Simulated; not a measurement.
# LaB2Co2, PBE: a self-consistent calculation at fixed positions

Program: an electronic-structure code (development build), plane waves with its own PAW datasets. The cell is a known structure type with other elements put in, at an estimated volume. It was generated, and needn't be a real material.

## Input

Lengths are in Å, energies in eV and positions fractional. Keys for the starting density, mixing and convergence are left out.

```yaml
crystal:
  lattice:
    - [0.0, 3.737577, 0.0]
    - [3.737577, 0.0, 0.0]
    - [1.868788, 1.868788, -4.688249]
  atoms:
    - { symbol: La, position: [0.0, 0.0, 0.0] }
    - { symbol: B, position: [0.38, 0.38, 0.24] }
    - { symbol: B, position: [0.62, 0.62, 0.76] }
    - { symbol: Co, position: [0.75, 0.25, 0.5] }
    - { symbol: Co, position: [0.25, 0.75, 0.5] }
kpoints:
  mp_grid: { grid: [5, 5, 4], shift: [0.5, 0.5, 0.5] }
magnetization:
  spin_polarized: false
scf:
  occupations: { method: cold, width: 0.0502 }
  lower_state_search: "off"
hamiltonian:
  pseudopotentials: { kind: paw }
  xc: pbe
basis:
  ecutwfc: 420
```

## Result

- Free energy: -16815.2218 eV per cell, -3363.0444 eV per atom (its zero depends on the PAW datasets)
- Energy extrapolated to zero smearing: -16815.2224 eV per cell
- Valence electrons: 51
- k-points at the start of the run: 30
- Spin: not polarised

Electrons near each atom are the smooth valence density's integral over a sphere (radii in Å: La 1.40, B 1.15, Co 1.39). The spheres may overlap, only waves up to 11 Å⁻¹ are summed, and the values aren't ionic charges.

| Atom | Electrons |
|---|---|
| La 1 | 8.41 |
| B 2 | 2.68 |
| B 3 | 2.68 |
| Co 4 | 16.98 |
| Co 5 | 16.98 |

Long-wave Fourier components of the smooth valence density, as its integral over the cell times exp(-iG·r), in electrons:

| h k l | d, Å | Re | Im |
|---|---|---|---|
| 0 0 1 | 4.688 | -22.5 | 0.00 |
| 0 1 0 | 3.472 | 2.63 | 0.00 |
| 0 1 1 | 3.472 | 2.63 | 0.00 |
| 1 0 0 | 3.472 | 2.63 | 0.00 |
| 1 0 1 | 3.472 | 2.63 | 0.00 |
| 1 1 1 | 2.643 | -18.1 | 0.00 |
| 1 -1 0 | 2.643 | -18.1 | 0.00 |
| 0 1 2 | 2.398 | 3.58 | 0.00 |
| 0 1 -1 | 2.398 | 3.59 | 0.00 |
| 1 0 2 | 2.398 | 3.58 | 0.00 |
| 1 0 -1 | 2.398 | 3.59 | 0.00 |
| 0 0 2 | 2.344 | 22.2 | 0.00 |
| 1 1 0 | 2.302 | 23.7 | 0.00 |
| 1 1 2 | 2.302 | 23.7 | 0.00 |

This state isn't known to be the ground state.
